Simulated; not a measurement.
# Au8Tm4In4, PBE: a self-consistent calculation at fixed positions

Program: an electronic-structure code (development build), plane waves with its own PAW datasets. The cell is strained, with displaced atoms. It was generated, and needn't be a real material.

## Input

Lengths are in Å, energies in eV and positions fractional. Keys for the starting density, mixing and convergence are left out.

```yaml
crystal:
  lattice:
    - [-7.175284, -0.072699, 0.006753]
    - [-0.006753, 0.004259, 7.114309]
    - [-3.51832, 6.907254, 3.56479]
  atoms:
    - { symbol: Au, position: [0.6215, 0.122149, 0.24462] }
    - { symbol: Au, position: [0.130157, 0.630597, 0.24127] }
    - { symbol: Au, position: [0.879244, 0.887859, 0.743151] }
    - { symbol: Au, position: [0.371789, 0.365807, 0.754902] }
    - { symbol: Au, position: [0.883622, 0.375487, 0.750423] }
    - { symbol: Au, position: [0.367291, 0.87429, 0.745195] }
    - { symbol: Au, position: [0.626674, 0.630235, 0.246486] }
    - { symbol: Au, position: [0.131078, 0.120829, 0.252876] }
    - { symbol: Tm, position: [0.257276, 0.252058, 0.49661] }
    - { symbol: Tm, position: [0.754792, 0.758175, 0.498282] }
    - { symbol: Tm, position: [0.008543, 0.501768, 0.009114] }
    - { symbol: Tm, position: [0.50322, 0.993881, 0.003069] }
    - { symbol: In, position: [0.989328, 0.989207, 0.01093] }
    - { symbol: In, position: [0.493336, 0.502606, 0.99491] }
    - { symbol: In, position: [0.247998, 0.752519, 0.501279] }
    - { symbol: In, position: [0.741989, 0.251141, 0.500981] }
kpoints:
  mp_grid: { grid: [3, 3, 3], shift: [0.5, 0.5, 0.5] }
magnetization:
  spin_polarized: false
scf:
  occupations: { method: fermi_dirac }
  lower_state_search: "off"
hamiltonian:
  pseudopotentials: { kind: paw }
  xc: pbe
basis:
  ecutwfc: 420
```

## Result

- Free energy: -179241.9976 eV per cell, -11202.6249 eV per atom (its zero depends on the PAW datasets)
- Energy extrapolated to zero smearing: -179241.1703 eV per cell
- Valence electrons: 296
- k-points at the start of the run: 14
- Spin: not polarised

Electrons near each atom are the smooth valence density's integral over a sphere (radii in Å: Au 1.40, Tm 1.40, In 1.40). The spheres may overlap, only waves up to 11 Å⁻¹ are summed, and the values aren't ionic charges.

| Atom | Electrons |
|---|---|
| Au 1 | 17.85 |
| Au 2 | 17.86 |
| Au 3 | 17.84 |
| Au 4 | 17.84 |
| Au 5 | 17.83 |
| Au 6 | 17.85 |
| Au 7 | 17.86 |
| Au 8 | 17.86 |
| Tm 9 | 20.87 |
| Tm 10 | 20.85 |
| Tm 11 | 20.87 |
| Tm 12 | 20.88 |
| In 13 | 11.41 |
| In 14 | 11.39 |
| In 15 | 11.40 |
| In 16 | 11.39 |

Long-wave Fourier components of the smooth valence density, as the integral over the cell of the density times exp(-iG·r), in electrons:

| h k l | d, Å | Re | Im |
|---|---|---|---|
| 0 0 1 | 6.940 | 0.85 | -2.53 |
| 1 0 0 | 6.428 | 0.00 | -3.18 |
| 0 1 1 | 6.334 | -0.16 | 1.33 |
| 0 1 0 | 6.328 | 3.75 | 1.68 |
| 1 0 1 | 6.320 | 0.54 | 0.22 |
| 1 1 1 | 5.056 | -0.02 | 3.74 |
| 1 -1 0 | 5.047 | 0.00 | 1.07 |
| 1 1 0 | 4.114 | -35.4 | 5.19 |
| 1 -1 -1 | 4.112 | -35.3 | 3.07 |
| 1 1 2 | 4.061 | -33.0 | 5.91 |
| 1 -1 1 | 4.052 | -37.2 | 3.72 |
| 1 0 -1 | 3.925 | -0.63 | -1.33 |
| 0 1 2 | 3.881 | 2.27 | 0.46 |
| 0 1 -1 | 3.877 | -4.75 | 1.38 |

This state isn't known to be the ground state. Spin polarisation was switched off, and a magnetic state may lie much lower.
